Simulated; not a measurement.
# Sb4Rb4Mn4, PBE: a self-consistent calculation at fixed positions

Program: an electronic-structure code (development build), plane waves with its own PAW datasets. The cell is strained, with displaced atoms. It was generated, and needn't be a real material.

## Input

Lengths are in Å, energies in eV and positions fractional. Keys for the starting density, mixing and convergence are left out.

```yaml
crystal:
  lattice:
    - [9.382944, 0.036152, 0.026753]
    - [0.018076, 4.702458, 0.028907]
    - [4.715395, 0.069774, 8.532974]
  atoms:
    - { symbol: Sb, position: [0.415242, 0.521474, 0.17073] }
    - { symbol: Sb, position: [0.916842, 0.508007, 0.196184] }
    - { symbol: Sb, position: [0.359917, 0.005581, 0.801698] }
    - { symbol: Sb, position: [0.869488, 0.013911, 0.815882] }
    - { symbol: Rb, position: [0.214845, 0.489472, 0.62748] }
    - { symbol: Rb, position: [0.668249, 0.536076, 0.656462] }
    - { symbol: Rb, position: [0.087195, 0.013954, 0.342683] }
    - { symbol: Rb, position: [0.585765, 0.038703, 0.365127] }
    - { symbol: Mn, position: [0.006075, 0.028319, 0.961071] }
    - { symbol: Mn, position: [0.477732, 0.98481, 0.008068] }
    - { symbol: Mn, position: [0.267482, 0.474055, 0.996989] }
    - { symbol: Mn, position: [0.757939, 0.443654, 0.991972] }
kpoints:
  mp_grid: { grid: [3, 4, 2], shift: [0.5, 0.0, 0.0] }
magnetization:
  spin_polarized: false
scf:
  occupations: { method: fermi_dirac }
  lower_state_search: "off"
hamiltonian:
  pseudopotentials: { kind: paw }
  xc: pbe
basis:
  ecutwfc: 420
```

## Result

- Free energy: -54597.0238 eV per cell, -4549.7520 eV per atom (its zero depends on the PAW datasets)
- Energy extrapolated to zero smearing: -54596.6282 eV per cell
- Valence electrons: 156
- k-points at the start of the run: 14
- Spin: not polarised

Electrons near each atom are the smooth valence density's integral over a sphere (radii in Å: Sb 1.40, Rb 1.40, Mn 1.40). The spheres may overlap, only waves up to 11 Å⁻¹ are summed, and the values aren't ionic charges.

| Atom | Electrons |
|---|---|
| Sb 1 | 13.19 |
| Sb 2 | 13.05 |
| Sb 3 | 13.16 |
| Sb 4 | 13.28 |
| Rb 5 | 7.48 |
| Rb 6 | 7.48 |
| Rb 7 | 7.48 |
| Rb 8 | 7.48 |
| Mn 9 | 14.23 |
| Mn 10 | 14.14 |
| Mn 11 | 14.09 |
| Mn 12 | 14.10 |

Long-wave Fourier components of the smooth valence density, as the integral over the cell of the density times exp(-iG·r), in electrons:

| h k l | d, Å | Re | Im |
|---|---|---|---|
| 0 0 1 | 8.519 | 58.6 | 4.02 |
| 1 0 1 | 8.238 | 0.06 | -0.68 |
| 1 0 0 | 8.200 | -2.18 | -4.01 |
| 1 0 2 | 4.871 | -8.63 | 8.88 |
| 1 0 -1 | 4.847 | -0.45 | -2.89 |
| 0 1 0 | 4.702 | 0.76 | -7.89 |
| 2 0 1 | 4.691 | 0.15 | 11.7 |
| 0 0 2 | 4.260 | 10.1 | 4.74 |
| 0 1 1 | 4.138 | 1.32 | 18.6 |
| 2 0 2 | 4.119 | -4.05 | -11.9 |
| 1 1 1 | 4.106 | 7.44 | -1.73 |
| 2 0 0 | 4.100 | 5.09 | 30.1 |
| 0 1 -1 | 4.096 | -2.03 | -30.6 |
| 1 1 0 | 4.080 | 4.82 | -5.91 |

This state isn't known to be the ground state. Spin polarisation was switched off, and a magnetic state may lie much lower.
